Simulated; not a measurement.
# Ba2Zn2O3S, a composed functional: a self-consistent calculation at fixed positions

Program: an electronic-structure code (development build), plane waves with its own PAW datasets. The cell is a crystal's, with a point defect. It was generated, and needn't be a real material.

## Input

Lengths are in Å, energies in eV and positions fractional. Keys for the starting density, mixing and convergence are left out.

```yaml
crystal:
  lattice:
    - [3.992391, -0.065651, -0.134854]
    - [2.102695, -6.241415, 0.03443]
    - [0.208226, 0.096951, -5.770882]
  atoms:
    - { symbol: Ba, position: [0.386955, 0.206414, 0.736651] }
    - { symbol: Ba, position: [0.618139, 0.784911, 0.272057] }
    - { symbol: Zn, position: [0.056171, 0.805509, 0.76618] }
    - { symbol: Zn, position: [0.89628, 0.164021, 0.238653] }
    - { symbol: O, position: [0.713918, 0.602952, 0.754845] }
    - { symbol: S, position: [0.301377, 0.415198, 0.217837] }
    - { symbol: O, position: [0.986047, 0.011772, 0.006089] }
    - { symbol: O, position: [0.031265, 0.996896, 0.50841] }
kpoints:
  mp_grid: { grid: [5, 3, 3], shift: [0.5, 0.0, 0.0] }
magnetization:
  spin_polarized: false
scf:
  occupations: { method: fermi_dirac }
  lower_state_search: "off"
hamiltonian:
  pseudopotentials: { kind: paw }
  xc: { exchange: r2scan, correlation: pbesol }
basis:
  ecutwfc: 500
```

## Result

- Free energy: -21235.7075 eV per cell, -2654.4634 eV per atom (its zero depends on the PAW datasets)
- Energy extrapolated to zero smearing: -21235.7075 eV per cell
- Valence electrons: 68
- k-points at the start of the run: 23
- Spin: not polarised

Electrons near each atom are the smooth valence density's integral over a sphere (radii in Å: Ba 1.40, Zn 1.40, O 0.95, S 1.32). The spheres may overlap, only waves up to 11 Å⁻¹ are summed, and the values aren't ionic charges.

| Atom | Electrons |
|---|---|
| Ba 1 | 7.40 |
| Ba 2 | 7.41 |
| Zn 3 | 11.58 |
| Zn 4 | 12.61 |
| O 5 | 5.50 |
| S 6 | 5.43 |
| O 7 | 5.93 |
| O 8 | 5.78 |

Long-wave Fourier components of the smooth valence density, as its integral over the cell times exp(-iG·r), in electrons:

| h k l | d, Å | Re | Im |
|---|---|---|---|
| 0 1 0 | 6.203 | 15.2 | 1.57 |
| 0 0 1 | 5.758 | 1.43 | 0.99 |
| 0 1 -1 | 4.296 | 11.6 | 1.29 |
| 0 1 1 | 4.148 | -12.6 | -2.93 |
| 1 1 0 | 3.832 | 13.9 | 1.67 |
| 1 0 0 | 3.754 | 16.7 | 3.56 |
| 1 1 1 | 3.278 | -5.06 | -1.89 |
| 1 0 1 | 3.262 | 7.79 | 1.93 |
| 1 1 -1 | 3.109 | 8.35 | 5.66 |
| 0 2 0 | 3.102 | -4.96 | -4.88 |
| 1 0 -1 | 3.039 | -3.91 | -0.13 |
| 1 2 0 | 2.921 | 14.2 | -1.60 |
| 0 0 2 | 2.879 | -20.1 | -0.67 |
| 1 -1 0 | 2.819 | 15.7 | -1.67 |

This state isn't known to be the ground state.
